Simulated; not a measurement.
# Ga2Lu2Se6, r2SCAN: a self-consistent calculation at fixed positions

Program: an electronic-structure code (development build), plane waves with its own PAW datasets. The cell is a known structure type with other elements put in, at an estimated volume. It was generated, and needn't be a real material.

## Input

Lengths are in Å, energies in eV and positions fractional. Keys for the starting density, mixing and convergence are left out.

```yaml
crystal:
  lattice:
    - [3.896853, 0.0, 0.0]
    - [1.948426, -6.322219, 0.0]
    - [0.0, 0.0, -9.598136]
  atoms:
    - { symbol: Ga, position: [0.74823, 0.50354, 0.75] }
    - { symbol: Ga, position: [0.25177, 0.49646, 0.25] }
    - { symbol: Lu, position: [0.0, 0.0, 0.0] }
    - { symbol: Lu, position: [0.0, 0.0, 0.5] }
    - { symbol: Se, position: [0.35622, 0.28756, 0.93766] }
    - { symbol: Se, position: [0.64378, 0.71244, 0.43766] }
    - { symbol: Se, position: [0.64378, 0.71244, 0.06234] }
    - { symbol: Se, position: [0.35622, 0.28756, 0.56234] }
    - { symbol: Se, position: [0.08646, 0.82708, 0.75] }
    - { symbol: Se, position: [0.91354, 0.17292, 0.25] }
kpoints:
  mp_grid: { grid: [5, 3, 2], shift: [0.5, 0.5, 0.5] }
magnetization:
  spin_polarized: false
scf:
  occupations: { method: fermi_dirac, width: 0.0745 }
  lower_state_search: "off"
hamiltonian:
  pseudopotentials: { kind: paw }
  xc: r2scan
basis:
  ecutwfc: 500
```

## Result

- Free energy: -69945.2879 eV per cell, -6994.5288 eV per atom (its zero depends on the PAW datasets)
- Energy extrapolated to zero smearing: -69945.2286 eV per cell
- Valence electrons: 172
- k-points at the start of the run: 8
- Spin: not polarised

Electrons near each atom are the smooth valence density's integral over a sphere (radii in Å: Ga 1.40, Lu 1.40, Se 1.40). The spheres may overlap, only waves up to 11 Å⁻¹ are summed, and the values aren't ionic charges.

| Atom | Electrons |
|---|---|
| Ga 1 | 11.48 |
| Ga 2 | 11.48 |
| Lu 3 | 23.01 |
| Lu 4 | 23.01 |
| Se 5 | 15.05 |
| Se 6 | 15.05 |
| Se 7 | 15.05 |
| Se 8 | 15.05 |
| Se 9 | 15.12 |
| Se 10 | 15.12 |

Long-wave Fourier components of the smooth valence density, as its integral over the cell times exp(-iG·r), in electrons:

| h k l | d, Å | Re | Im |
|---|---|---|---|
| 0 1 0 | 6.322 | 21.6 | 0.00 |
| 0 1 1 | 5.280 | -4.45 | 0.00 |
| 0 1 -1 | 5.280 | 4.45 | 0.00 |
| 0 0 2 | 4.799 | 31.6 | 0.00 |
| 0 1 2 | 3.822 | 38.9 | 0.00 |
| 0 1 -2 | 3.822 | 38.9 | 0.00 |
| 1 0 0 | 3.724 | 28.5 | 0.00 |
| 1 1 0 | 3.724 | 28.5 | 0.00 |
| 1 0 1 | 3.472 | 7.35 | 0.00 |
| 1 0 -1 | 3.472 | -7.35 | 0.00 |
| 1 1 1 | 3.472 | -7.35 | 0.00 |
| 1 1 -1 | 3.472 | 7.35 | 0.00 |
| 0 2 0 | 3.161 | 0.79 | 0.00 |
| 0 2 1 | 3.002 | -24.7 | 0.00 |

This state isn't known to be the ground state.
